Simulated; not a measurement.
# Ga2H2Sr, PBE: a self-consistent calculation at fixed positions

Program: an electronic-structure code (development build), plane waves with its own PAW datasets. The cell is strained, with displaced atoms. It was generated, and needn't be a real material.

## Input

Lengths are in Å, energies in eV and positions fractional. Keys for the starting density, mixing and convergence are left out.

```yaml
crystal:
  lattice:
    - [2.178972, 3.798676, -0.010688]
    - [-2.180971, 3.799829, -0.035712]
    - [0.026765, -0.028654, 4.733121]
  atoms:
    - { symbol: Ga, position: [0.35387, 0.295375, 0.464425] }
    - { symbol: Ga, position: [0.640458, 0.709424, 0.527016] }
    - { symbol: H, position: [0.328575, 0.355167, 0.095517] }
    - { symbol: H, position: [0.638177, 0.641857, 0.887746] }
    - { symbol: Sr, position: [0.017216, 0.982775, 0.016909] }
kpoints:
  mp_grid: { grid: [5, 5, 4], shift: [0.5, 0.0, 0.5] }
magnetization:
  spin_polarized: false
scf:
  occupations: { method: fermi_dirac, width: 0.0124 }
  lower_state_search: "off"
hamiltonian:
  pseudopotentials: { kind: paw }
  xc: pbe
basis:
  ecutwfc: 420
```

## Result

- Free energy: -11143.5575 eV per cell, -2228.7115 eV per atom (its zero depends on the PAW datasets)
- Energy extrapolated to zero smearing: -11143.5575 eV per cell
- Valence electrons: 38
- k-points at the start of the run: 50
- Spin: not polarised

Electrons near each atom are the smooth valence density's integral over a sphere (radii in Å: Ga 1.40, H 0.66, Sr 1.40). The spheres may overlap, only waves up to 11 Å⁻¹ are summed, and the values aren't ionic charges.

| Atom | Electrons |
|---|---|
| Ga 1 | 12.27 |
| Ga 2 | 12.28 |
| H 3 | 0.66 |
| H 4 | 0.66 |
| Sr 5 | 8.06 |

Long-wave Fourier components of the smooth valence density, as its integral over the cell times exp(-iG·r), in electrons:

| h k l | d, Å | Re | Im |
|---|---|---|---|
| 0 0 1 | 4.733 | -13.4 | -1.26 |
| 1 1 0 | 3.799 | -6.63 | -0.10 |
| 0 1 0 | 3.782 | -0.67 | 0.71 |
| 1 0 0 | 3.781 | -7.74 | -0.96 |
| 1 1 -1 | 2.980 | 11.0 | 0.24 |
| 0 1 -1 | 2.978 | 12.6 | 0.62 |
| 1 0 1 | 2.959 | 11.3 | -0.81 |
| 1 0 -1 | 2.948 | 18.3 | -0.14 |
| 1 1 1 | 2.945 | 18.2 | -0.01 |
| 0 1 1 | 2.932 | 4.43 | -0.06 |
| 0 0 2 | 2.366 | 18.1 | 0.13 |
| 1 2 0 | 2.190 | 17.5 | 0.25 |
| 2 1 0 | 2.190 | 18.6 | 0.23 |
| 1 -1 0 | 2.180 | 17.2 | -0.05 |

This state isn't known to be the ground state.
